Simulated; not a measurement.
# Hg6S4Cl4, revPBE: a self-consistent calculation at fixed positions

Program: an electronic-structure code (development build), plane waves with its own PAW datasets. The cell is a slab in vacuum. It was generated, and needn't be a real material.

## Input

Lengths are in Å, energies in eV and positions fractional. Keys for the starting density, mixing and convergence are left out.

```yaml
crystal:
  lattice:
    - [7.869767, 0.0, 0.0]
    - [-2.615725, -7.413999, 0.0]
    - [0.0, 0.0, 18.90763]
  atoms:
    - { symbol: Hg, position: [0.789742, 0.19444, 0.306597] }
    - { symbol: Hg, position: [0.610249, 0.38811, 0.098479] }
    - { symbol: Hg, position: [0.00255, 0.609179, 0.204098] }
    - { symbol: Hg, position: [0.143522, 0.252191, 0.037475] }
    - { symbol: Hg, position: [0.231164, 0.273403, 0.225884] }
    - { symbol: Hg, position: [0.669125, 0.827956, 0.185557] }
    - { symbol: S, position: [0.091965, 0.443916, 0.307139] }
    - { symbol: S, position: [0.328691, 0.128193, 0.12078] }
    - { symbol: S, position: [0.540057, 0.928786, 0.282912] }
    - { symbol: S, position: [0.844169, 0.705046, 0.106088] }
    - { symbol: Cl, position: [0.84266, 0.197475, 0.124871] }
    - { symbol: Cl, position: [0.323115, 0.646877, 0.119366] }
    - { symbol: Cl, position: [0.050316, 0.924936, 0.291289] }
    - { symbol: Cl, position: [0.581992, 0.423704, 0.280994] }
kpoints:
  mp_grid: { grid: [3, 3, 1], shift: [0.0, 0.5, 0.0] }
magnetization:
  spin_polarized: false
scf:
  occupations: { method: fermi_dirac, width: 0.0669 }
  lower_state_search: "off"
hamiltonian:
  pseudopotentials: { kind: paw }
  xc: revpbe
basis:
  ecutwfc: 420
```

## Result

- Free energy: -90893.5088 eV per cell, -6492.3935 eV per atom (its zero depends on the PAW datasets)
- Energy extrapolated to zero smearing: -90893.4645 eV per cell
- Valence electrons: 172
- k-points at the start of the run: 5
- Spin: not polarised

Electrons near each atom are the smooth valence density's integral over a sphere (radii in Å: Hg 1.40, S 1.32, Cl 1.28). The spheres may overlap, only waves up to 11 Å⁻¹ are summed, and the values aren't ionic charges.

| Atom | Electrons |
|---|---|
| Hg 1 | 18.53 |
| Hg 2 | 18.47 |
| Hg 3 | 18.46 |
| Hg 4 | 18.40 |
| Hg 5 | 18.46 |
| Hg 6 | 18.58 |
| S 7 | 5.17 |
| S 8 | 5.15 |
| S 9 | 5.22 |
| S 10 | 5.25 |
| Cl 11 | 6.16 |
| Cl 12 | 6.14 |
| Cl 13 | 6.13 |
| Cl 14 | 6.15 |

Long-wave Fourier components of the smooth valence density, as its integral over the cell times exp(-iG·r), in electrons:

| h k l | d, Å | Re | Im |
|---|---|---|---|
| 0 0 1 | 18.908 | 57.0 | -133 |
| 0 0 2 | 9.454 | -57.2 | -56.1 |
| 1 0 0 | 7.421 | 14.1 | 11.4 |
| 0 1 0 | 7.414 | -15.9 | -36.5 |
| 1 0 1 | 6.908 | 15.3 | -17.0 |
| 1 0 -1 | 6.908 | -15.4 | 3.47 |
| 0 1 1 | 6.902 | -32.7 | -3.49 |
| 0 1 -1 | 6.902 | 4.54 | -23.6 |
| 1 -1 0 | 6.421 | 14.2 | 11.7 |
| 0 0 3 | 6.303 | -12.2 | 12.0 |
| 1 -1 1 | 6.080 | 30.7 | -5.46 |
| 1 -1 -1 | 6.080 | 13.4 | 0.91 |
| 1 0 2 | 5.838 | -7.94 | -7.76 |
| 1 0 -2 | 5.838 | -6.60 | -22.2 |

This state isn't known to be the ground state.
